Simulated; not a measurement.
# Ag5Br5, a composed functional: a self-consistent calculation at fixed positions

Program: an electronic-structure code (development build), plane waves with its own PAW datasets. The cell is a slab in vacuum. It was generated, and needn't be a real material.

## Input

Lengths are in Å, energies in eV and positions fractional. Keys for the starting density, mixing and convergence are left out.

```yaml
crystal:
  lattice:
    - [4.341121, 0.0, 0.0]
    - [2.120843, 3.75548, 0.0]
    - [0.0, 0.0, 28.940464]
  atoms:
    - { symbol: Ag, position: [0.138509, 0.133831, 0.044855] }
    - { symbol: Ag, position: [0.434112, 0.486929, 0.174461] }
    - { symbol: Ag, position: [0.779426, 0.803758, 0.294611] }
    - { symbol: Ag, position: [0.077472, 0.187523, 0.423729] }
    - { symbol: Ag, position: [0.491233, 0.543092, 0.548059] }
    - { symbol: Br, position: [0.413, 0.469114, 0.081891] }
    - { symbol: Br, position: [0.814375, 0.799584, 0.202874] }
    - { symbol: Br, position: [0.111188, 0.253523, 0.323927] }
    - { symbol: Br, position: [0.474976, 0.4382, 0.447528] }
    - { symbol: Br, position: [0.779677, 0.860641, 0.578307] }
kpoints:
  mp_grid: { grid: [5, 5, 1], shift: [0.0, 0.5, 0.0] }
magnetization:
  spin_polarized: false
scf:
  occupations: { method: gaussian, width: 0.0807 }
  lower_state_search: "off"
hamiltonian:
  pseudopotentials: { kind: paw }
  xc: { exchange: r2scan, correlation: pbesol }
basis:
  ecutwfc: 500
```

## Result

- Free energy: -52060.1645 eV per cell, -5206.0164 eV per atom (its zero depends on the PAW datasets)
- Energy extrapolated to zero smearing: -52060.1614 eV per cell
- Valence electrons: 130
- k-points at the start of the run: 13
- Spin: not polarised

Electrons near each atom are the smooth valence density's integral over a sphere (radii in Å: Ag 1.40, Br 1.40). The spheres may overlap, only waves up to 11 Å⁻¹ are summed, and the values aren't ionic charges.

| Atom | Electrons |
|---|---|
| Ag 1 | 17.90 |
| Ag 2 | 18.01 |
| Ag 3 | 18.15 |
| Ag 4 | 18.05 |
| Ag 5 | 17.96 |
| Br 6 | 6.16 |
| Br 7 | 6.22 |
| Br 8 | 6.32 |
| Br 9 | 6.25 |
| Br 10 | 6.17 |

Long-wave Fourier components of the smooth valence density, as its integral over the cell times exp(-iG·r), in electrons:

| h k l | d, Å | Re | Im |
|---|---|---|---|
| 0 0 1 | 28.941 | -21.1 | -58.5 |
| 0 0 2 | 14.470 | 18.0 | -16.2 |
| 0 0 3 | 9.647 | -8.62 | -2.74 |
| 0 0 4 | 7.235 | 6.57 | -20.2 |
| 0 0 5 | 5.788 | 10.6 | -3.73 |
| 0 0 6 | 4.823 | -10.3 | -15.7 |
| 0 0 7 | 4.134 | 32.2 | -27.6 |
| 1 0 0 | 3.780 | -4.90 | -7.87 |
| 0 1 0 | 3.756 | -12.3 | -7.19 |
| 1 0 1 | 3.748 | 4.40 | -17.4 |
| 1 0 -1 | 3.748 | 3.13 | -8.40 |
| 1 1 0 | 3.737 | 9.02 | -10.2 |
| 0 1 1 | 3.724 | 7.43 | -3.42 |
| 0 1 -1 | 3.724 | 8.43 | -7.63 |

This state isn't known to be the ground state.
